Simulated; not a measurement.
# BrO, r2SCAN: a self-consistent calculation at fixed positions

Program: an electronic-structure code (development build), plane waves with its own PAW datasets. The system is an isolated atom, molecule or cluster in a periodic box.

## Input

Lengths are in Å, energies in eV and positions fractional. Keys for the starting density, mixing and convergence are left out.

```yaml
crystal:
  lattice:
    - [10.341769, 0.0, 0.0]
    - [0.0, 10.341769, 0.0]
    - [0.0, 0.0, 10.341769]
  atoms:
    - { symbol: Br, position: [0.5, 0.5, 0.417702851], spin: 0.5 }
    - { symbol: O, position: [0.5, 0.5, 0.582297149], spin: 0.5 }
kpoints:
  mp_grid: { grid: [1, 1, 1], shift: [0.0, 0.0, 0.0] }
magnetization:
  spin_polarized: true
scf:
  occupations: { method: gaussian, width: 0.0646 }
hamiltonian:
  pseudopotentials: { kind: paw }
  xc: r2scan
basis:
  ecutwfc: 500
```

## Result

- Free energy: -3357.4684 eV per cell, -1678.7342 eV per atom (its zero depends on the PAW datasets)
- Energy extrapolated to zero smearing: -3357.4684 eV per cell
- Valence electrons: 13
- k-points at the start of the run: 1 (the crystal's symmetry wasn't imposed)
- Spin: collinear
- Total spin moment of the cell: about 1.0 μB

Electrons near each atom are the smooth valence density's integral over a sphere (radii in Å: Br 1.40, O 0.95). The spheres may overlap, only waves up to 11 Å⁻¹ are summed, and the values aren't ionic charges. The spin moments are the program's own, from other spheres that don't overlap.

| Atom | Electrons | Spin moment, μB |
|---|---|---|
| Br 1 | 6.46 | 0.08 |
| O 2 | 5.51 | 0.55 |

Long-wave Fourier components of the smooth valence density, as its integral over the cell times exp(-iG·r), in electrons:

| h k l | d, Å | Re | Im |
|---|---|---|---|
| 0 0 1 | 10.342 | -10.7 | -0.15 |
| 0 1 0 | 10.342 | -12.3 | 0.00 |
| 1 0 0 | 10.342 | -12.3 | 0.00 |
| 0 1 1 | 7.313 | 10.1 | 0.01 |
| 0 1 -1 | 7.313 | 10.1 | -0.01 |
| 1 0 1 | 7.313 | 10.1 | 0.01 |
| 1 0 -1 | 7.313 | 10.1 | -0.01 |
| 1 1 0 | 7.313 | 11.7 | 0.00 |
| 1 -1 0 | 7.313 | 11.5 | 0.00 |
| 1 1 1 | 5.971 | -9.62 | 0.12 |
| 1 1 -1 | 5.971 | -9.62 | -0.12 |
| 1 -1 1 | 5.971 | -9.54 | 0.14 |
| 1 -1 -1 | 5.971 | -9.54 | -0.14 |
| 0 0 2 | 5.171 | 5.33 | -0.30 |

This state isn't known to be the ground state.
